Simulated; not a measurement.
# Ni2Mn2F4Os, r2SCAN: a self-consistent calculation at fixed positions

Program: an electronic-structure code (development build), plane waves with its own PAW datasets. The cell is a crystal's, with a point defect. It was generated, and needn't be a real material.

## Input

Lengths are in Å, energies in eV and positions fractional. Keys for the starting density, mixing and convergence are left out.

```yaml
crystal:
  lattice:
    - [3.004257, 4.698976, -0.00569]
    - [3.004263, -1.566329, -0.009566]
    - [1.633104, -0.003836, -6.190806]
  atoms:
    - { symbol: Ni, position: [0.243031, 0.736163, 0.49556] }
    - { symbol: Ni, position: [0.744413, 0.26718, 0.507454] }
    - { symbol: Mn, position: [0.006074, 0.985474, 0.990968] }
    - { symbol: Mn, position: [0.508325, 0.481398, 0.992507] }
    - { symbol: F, position: [0.207877, 0.616671, 0.868793] }
    - { symbol: F, position: [0.697244, 0.107794, 0.872346] }
    - { symbol: F, position: [0.302785, 0.884577, 0.139895] }
    - { symbol: F, position: [0.792554, 0.401014, 0.136618] }
    - { symbol: Os, position: [0.424223, 0.269828, 0.701174] }
kpoints:
  mp_grid: { grid: [3, 6, 3], shift: [0.0, 0.5, 0.5] }
magnetization:
  spin_polarized: false
scf:
  occupations: { method: fermi_dirac }
  lower_state_search: "off"
hamiltonian:
  pseudopotentials: { kind: paw }
  xc: r2scan
total_charge: 1
basis:
  ecutwfc: 500
```

## Result

- Free energy: -34132.4480 eV per cell, -3792.4942 eV per atom (its zero depends on the PAW datasets)
- Energy extrapolated to zero smearing: -34132.2646 eV per cell
- Valence electrons: 109
- k-points at the start of the run: 27
- Spin: not polarised

Electrons near each atom are the smooth valence density's integral over a sphere (radii in Å: Ni 1.38, Mn 1.40, F 0.96, Os 1.40). The spheres may overlap, only waves up to 11 Å⁻¹ are summed, and the values aren't ionic charges.

| Atom | Electrons |
|---|---|
| Ni 1 | 17.63 |
| Ni 2 | 17.68 |
| Mn 3 | 14.75 |
| Mn 4 | 15.39 |
| F 5 | 6.89 |
| F 6 | 6.90 |
| F 7 | 6.74 |
| F 8 | 6.74 |
| Os 9 | 15.60 |

Long-wave Fourier components of the smooth valence density, as its integral over the cell times exp(-iG·r), in electrons:

| h k l | d, Å | Re | Im |
|---|---|---|---|
| 0 0 1 | 6.186 | 6.81 | 14.4 |
| 1 0 0 | 5.514 | -12.5 | -5.92 |
| 1 0 1 | 4.389 | 6.98 | -7.97 |
| 1 0 -1 | 3.889 | -1.40 | 11.2 |
| 0 1 0 | 3.292 | -4.18 | -9.26 |
| 0 1 1 | 3.214 | 13.4 | 2.06 |
| 0 0 2 | 3.093 | 38.5 | -3.91 |
| 1 1 1 | 2.935 | -22.3 | -3.30 |
| 1 1 0 | 2.903 | 51.9 | 9.97 |
| 1 0 2 | 2.849 | 6.09 | 8.20 |
| 2 0 0 | 2.757 | -18.5 | 2.85 |
| 1 -1 0 | 2.756 | -18.8 | -11.3 |
| 0 1 -1 | 2.673 | -5.73 | 3.03 |
| 1 -1 -1 | 2.642 | 33.4 | -4.94 |

This state isn't known to be the ground state.
